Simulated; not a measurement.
# CaSb2O6, a composed functional: a self-consistent calculation at fixed positions

Program: an electronic-structure code (development build), plane waves with its own PAW datasets. The cell is a slab in vacuum. It was generated, and needn't be a real material.

## Input

Lengths are in Å, energies in eV and positions fractional. Keys for the starting density, mixing and convergence are left out.

```yaml
crystal:
  lattice:
    - [5.017775, 0.0, 0.0]
    - [0.005137, -5.182777, 0.0]
    - [0.0, 0.0, 20.31868861]
  atoms:
    - { symbol: Ca, position: [0.037918, 0.938973, 0.43709794] }
    - { symbol: Sb, position: [0.499962, 0.400768, 0.4993601] }
    - { symbol: Sb, position: [0.491068, 0.94481, 0.58166592] }
    - { symbol: O, position: [0.312479, 0.775709, 0.51832332] }
    - { symbol: O, position: [0.295195, 0.323383, 0.43274402] }
    - { symbol: O, position: [0.249048, 0.188436, 0.57271287] }
    - { symbol: O, position: [0.664269, 0.578263, 0.41833409] }
    - { symbol: O, position: [0.676025, 0.60254, 0.56042443] }
    - { symbol: O, position: [0.750717, 0.122201, 0.50308939] }
kpoints:
  mp_grid: { grid: [4, 4, 1], shift: [0.5, 0.0, 0.0] }
magnetization:
  spin_polarized: false
scf:
  occupations: { method: fermi_dirac, width: 0.0753 }
  lower_state_search: "off"
hamiltonian:
  pseudopotentials: { kind: paw }
  xc: { exchange: r2scan, correlation: pbesol }
efield:
  axis: 3
  dipole_correction: true
basis:
  ecutwfc: 500
```

## Result

- Free energy: -18254.3276 eV per cell, -2028.2586 eV per atom (its zero depends on the PAW datasets)
- Energy extrapolated to zero smearing: -18254.2545 eV per cell
- Valence electrons: 76
- k-points at the start of the run: 8
- Spin: not polarised

Electrons near each atom are the smooth valence density's integral over a sphere (radii in Å: Ca 1.40, Sb 1.40, O 0.95). The spheres may overlap, only waves up to 11 Å⁻¹ are summed, and the values aren't ionic charges.

| Atom | Electrons |
|---|---|
| Ca 1 | 8.41 |
| Sb 2 | 14.33 |
| Sb 3 | 14.12 |
| O 4 | 5.91 |
| O 5 | 5.79 |
| O 6 | 5.79 |
| O 7 | 5.50 |
| O 8 | 5.80 |
| O 9 | 5.78 |

Long-wave Fourier components of the smooth valence density, as its integral over the cell times exp(-iG·r), in electrons:

| h k l | d, Å | Re | Im |
|---|---|---|---|
| 0 0 1 | 20.319 | -70.1 | 3.68 |
| 0 0 2 | 10.159 | 54.4 | -6.18 |
| 0 0 3 | 6.773 | -33.3 | 6.87 |
| 0 1 0 | 5.183 | 3.63 | -2.62 |
| 0 0 4 | 5.080 | 12.4 | -5.93 |
| 0 1 1 | 5.022 | -3.81 | 8.65 |
| 0 1 -1 | 5.022 | -1.45 | -2.76 |
| 1 0 0 | 5.018 | -25.0 | -3.10 |
| 1 0 1 | 4.871 | 24.0 | -4.64 |
| 1 0 -1 | 4.871 | 22.2 | 10.2 |
| 0 1 2 | 4.617 | 2.22 | -13.1 |
| 0 1 -2 | 4.617 | -2.21 | 5.58 |
| 1 0 2 | 4.499 | -19.3 | 11.0 |
| 1 0 -2 | 4.499 | -16.8 | -14.8 |

This state isn't known to be the ground state.
